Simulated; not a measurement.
# V6Pb2, r2SCAN0: a self-consistent calculation at fixed positions

Program: an electronic-structure code (development build), plane waves with its own PAW datasets. The cell is a known structure type with other elements put in, at an estimated volume. It was generated, and needn't be a real material.

## Input

Lengths are in Å, energies in eV and positions fractional. Keys for the starting density, mixing and convergence are left out.

```yaml
crystal:
  lattice:
    - [5.015391, 0.0, 0.0]
    - [0.0, 5.015391, 0.0]
    - [0.0, 0.0, 5.015391]
  atoms:
    - { symbol: V, position: [0.25, 0.0, 0.5] }
    - { symbol: V, position: [0.5, 0.75, 0.0] }
    - { symbol: V, position: [0.75, 0.0, 0.5] }
    - { symbol: V, position: [0.5, 0.25, 0.0] }
    - { symbol: V, position: [0.0, 0.5, 0.75] }
    - { symbol: V, position: [0.0, 0.5, 0.25] }
    - { symbol: Pb, position: [0.0, 0.0, 0.0] }
    - { symbol: Pb, position: [0.5, 0.5, 0.5] }
kpoints:
  mp_grid: { grid: [2, 2, 2], shift: [0, 0, 0] }
magnetization:
  spin_polarized: false
scf:
  occupations: { method: cold, width: 0.0454 }
hamiltonian:
  pseudopotentials: { kind: paw }
  xc: r2scan0
basis:
  ecutwfc: 500
```

## Result

The hybrid ran on the mesh above. Its free energy and density were then corrected to a 4×4×4 mesh, by adding the change that an r2SCAN run showed between the two meshes.

- Free energy: -41324.1892 eV per cell, -5165.5236 eV per atom (its zero depends on the PAW datasets)
- Valence electrons: 106
- k-points at the start of the run: 4
- Spin: not polarised

Electrons near each atom are the smooth valence density's integral over a sphere (radii in Å: V 1.40, Pb 1.40). The spheres may overlap, only waves up to 11 Å⁻¹ are summed, and the values aren't ionic charges.

| Atom | Electrons |
|---|---|
| V 1 | 12.22 |
| V 2 | 12.22 |
| V 3 | 12.22 |
| V 4 | 12.22 |
| V 5 | 12.22 |
| V 6 | 12.22 |
| Pb 7 | 12.53 |
| Pb 8 | 12.53 |

Long-wave Fourier components of the smooth valence density, as its integral over the cell times exp(-iG·r), in electrons:

| h k l | d, Å | Re | Im |
|---|---|---|---|
| 0 1 1 | 3.546 | -1.08 | 0.00 |
| 0 1 -1 | 3.546 | -1.08 | 0.00 |
| 1 0 1 | 3.546 | -1.08 | 0.00 |
| 1 0 -1 | 3.546 | -1.08 | 0.00 |
| 1 1 0 | 3.546 | -1.08 | 0.00 |
| 1 -1 0 | 3.546 | -1.08 | 0.00 |
| 0 0 2 | 2.508 | 26.6 | 0.00 |
| 0 2 0 | 2.508 | 26.6 | 0.00 |
| 2 0 0 | 2.508 | 26.6 | 0.00 |
| 0 1 2 | 2.243 | 25.3 | 0.00 |
| 0 1 -2 | 2.243 | 25.3 | 0.00 |
| 0 2 1 | 2.243 | -25.3 | 0.00 |
| 0 2 -1 | 2.243 | -25.3 | 0.00 |
| 1 0 2 | 2.243 | -25.3 | 0.00 |

This state isn't known to be the ground state.
